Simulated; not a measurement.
# CoS4Mo2, r2SCAN +U: a self-consistent calculation at fixed positions

Program: an electronic-structure code (development build), plane waves with its own PAW datasets. The cell is strained, with displaced atoms. It was generated, and needn't be a real material.

## Input

Lengths are in Å, energies in eV and positions fractional. Keys for the starting density, mixing and convergence are left out.

```yaml
crystal:
  lattice:
    - [0.007447, 3.35301, -0.017216]
    - [3.791437, -1.695229, 5.205973]
    - [2.904326, 0.033599, -5.18017]
  atoms:
    - { symbol: Co, position: [0.035908, 0.001261, 0.990007] }
    - { symbol: S, position: [0.380861, 0.719435, 0.029397] }
    - { symbol: S, position: [0.669119, 0.285993, 0.998211] }
    - { symbol: S, position: [0.092617, 0.19273, 0.437034] }
    - { symbol: S, position: [0.870828, 0.784933, 0.561799] }
    - { symbol: Mo, position: [0.231644, 0.511966, 0.294784] }
    - { symbol: Mo, position: [0.754336, 0.489037, 0.690939] }
kpoints:
  mp_grid: { grid: [6, 3, 4], shift: [0.5, 0.0, 0.0] }
magnetization:
  spin_polarized: true
scf:
  occupations: { method: fermi_dirac, width: 0.1374 }
hamiltonian:
  pseudopotentials: { kind: paw }
  xc: r2scan
  hubbard:
    projectors: all-electron-ortho-atomic
    sites: [{ species: Co, l: d, u_eff: 3.86 }]
basis:
  ecutwfc: 500
```

## Result

- Free energy: -18693.3385 eV per cell, -2670.4769 eV per atom (its zero depends on the PAW datasets)
- Energy extrapolated to zero smearing: -18693.2533 eV per cell
- Valence electrons: 69
- k-points at the start of the run: 36
- Spin: collinear
- Total spin moment of the cell: about 1.9 μB

Electrons near each atom are the smooth valence density's integral over a sphere (radii in Å: Co 1.39, S 1.32, Mo 1.40). The spheres may overlap, only waves up to 11 Å⁻¹ are summed, and the values aren't ionic charges. The spin moments are the program's own, from other spheres that don't overlap.

| Atom | Electrons | Spin moment, μB |
|---|---|---|
| Co 1 | 16.50 | 1.84 |
| S 2 | 5.50 | -0.01 |
| S 3 | 5.59 | -0.01 |
| S 4 | 5.41 | -0.01 |
| S 5 | 5.58 | -0.01 |
| Mo 6 | 12.77 | 0.08 |
| Mo 7 | 12.64 | -0.04 |

Eigenvalues of the Hubbard occupation matrices (spin up; spin down):

- Co 1 3d: 0.94 0.97 0.97 0.98 0.98; 0.07 0.09 0.88 0.96 0.96

Long-wave Fourier components of the smooth valence density, as its integral over the cell times exp(-iG·r), in electrons:

| h k l | d, Å | Re | Im |
|---|---|---|---|
| 0 1 0 | 5.852 | -7.03 | 0.17 |
| 0 0 1 | 5.400 | 8.56 | -0.21 |
| 0 1 -1 | 5.187 | 18.9 | -1.47 |
| 0 1 1 | 3.337 | 15.3 | 0.81 |
| 1 -1 0 | 3.224 | 11.4 | -2.19 |
| 1 0 0 | 3.222 | 14.7 | -1.80 |
| 0 2 -1 | 3.187 | 10.5 | -0.36 |
| 0 1 -2 | 2.966 | 20.5 | -3.30 |
| 1 -1 1 | 2.933 | 21.4 | -0.02 |
| 0 2 0 | 2.926 | 18.5 | -0.73 |
| 1 0 -1 | 2.905 | 20.6 | -3.59 |
| 0 0 2 | 2.700 | 8.31 | -0.21 |
| 1 0 1 | 2.647 | -7.78 | -2.85 |
| 1 -1 -1 | 2.629 | -7.23 | -3.33 |

This state isn't known to be the ground state.
